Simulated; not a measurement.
# Ca2Mo2O8, PBE with spin-orbit coupling: a self-consistent calculation at fixed positions

Program: an electronic-structure code (development build), plane waves with its own PAW datasets. The cell is strained, with displaced atoms. It was generated, and needn't be a real material.

## Input

Lengths are in Å, energies in eV and positions fractional. Keys for the starting density, mixing and convergence are left out.

```yaml
crystal:
  lattice:
    - [-2.55169216, 5.55082255, 2.69434423]
    - [2.37085669, -5.55921941, 2.61604055]
    - [2.71531256, 5.63571225, -2.70931382]
  atoms:
    - { symbol: Ca, position: [0.61405464, 0.25470275, 0.86454162] }
    - { symbol: Ca, position: [0.38833184, 0.75322917, 0.14106967] }
    - { symbol: Mo, position: [0.12000105, 0.25188081, 0.37577429] }
    - { symbol: Mo, position: [0.88185609, 0.75182266, 0.62921616] }
    - { symbol: O, position: [0.18292639, 0.12713933, 0.87740023] }
    - { symbol: O, position: [0.75144092, 0.38234899, 0.55847327] }
    - { symbol: O, position: [0.82634361, 0.88072946, 0.12753432] }
    - { symbol: O, position: [0.24662032, 0.61355736, 0.43644677] }
    - { symbol: O, position: [0.04249589, 0.3212603, 0.71914338] }
    - { symbol: O, position: [0.39722098, 0.1823741, 0.22145493] }
    - { symbol: O, position: [0.95630099, 0.67278162, 0.27898795] }
    - { symbol: O, position: [0.60469617, 0.81886713, 0.77764875] }
kpoints:
  mp_grid: { grid: [4, 5, 4], shift: [0.0, 0.5, 0.0] }
magnetization:
  noncollinear: true
  spin_orbit: true
scf:
  occupations: { method: gaussian, width: 0.0352 }
hamiltonian:
  pseudopotentials: { kind: paw_fr }
  xc: pbe
basis:
  ecutwfc: 420
```

## Result

- Free energy: -18094.9891 eV per cell, -1507.9158 eV per atom (its zero depends on the PAW datasets)
- Energy extrapolated to zero smearing: -18094.9891 eV per cell
- Valence electrons: 96
- k-points at the start of the run: 42
- Spin: spinor wavefunctions, with every site's spin moment under 0.01 μB

Electrons near each atom are the smooth valence density's integral over a sphere (radii in Å: Ca 1.40, Mo 1.40, O 0.95). The spheres may overlap, only waves up to 11 Å⁻¹ are summed, and the values aren't ionic charges.

| Atom | Electrons |
|---|---|
| Ca 1 | 8.52 |
| Ca 2 | 8.51 |
| Mo 3 | 14.49 |
| Mo 4 | 14.39 |
| O 5 | 5.88 |
| O 6 | 5.95 |
| O 7 | 5.92 |
| O 8 | 5.95 |
| O 9 | 5.63 |
| O 10 | 5.63 |
| O 11 | 5.62 |
| O 12 | 5.64 |

Long-wave Fourier components of the smooth valence density, as its integral over the cell times exp(-iG·r), in electrons:

| h k l | d, Å | Re | Im |
|---|---|---|---|
| 1 -1 1 | 5.591 | 2.87 | -0.03 |
| 0 1 -1 | 4.797 | 10.3 | -0.06 |
| 1 0 0 | 4.790 | 10.7 | -0.07 |
| 0 0 1 | 4.676 | -7.26 | -0.23 |
| 1 -1 0 | 4.573 | 7.48 | -0.06 |
| 1 0 -1 | 3.769 | 0.07 | -0.03 |
| 0 1 0 | 3.577 | -0.71 | -0.38 |
| 0 1 -2 | 3.159 | -28.2 | -0.40 |
| 2 -1 0 | 3.092 | 28.0 | 0.13 |
| 1 -2 2 | 3.053 | -5.32 | 0.15 |
| 1 -1 2 | 3.048 | -7.58 | -0.25 |
| 2 -1 1 | 3.047 | -5.15 | -0.28 |
| 1 0 1 | 3.040 | -27.3 | 0.17 |
| 1 -2 1 | 2.987 | 27.0 | 0.15 |

This state isn't known to be the ground state.
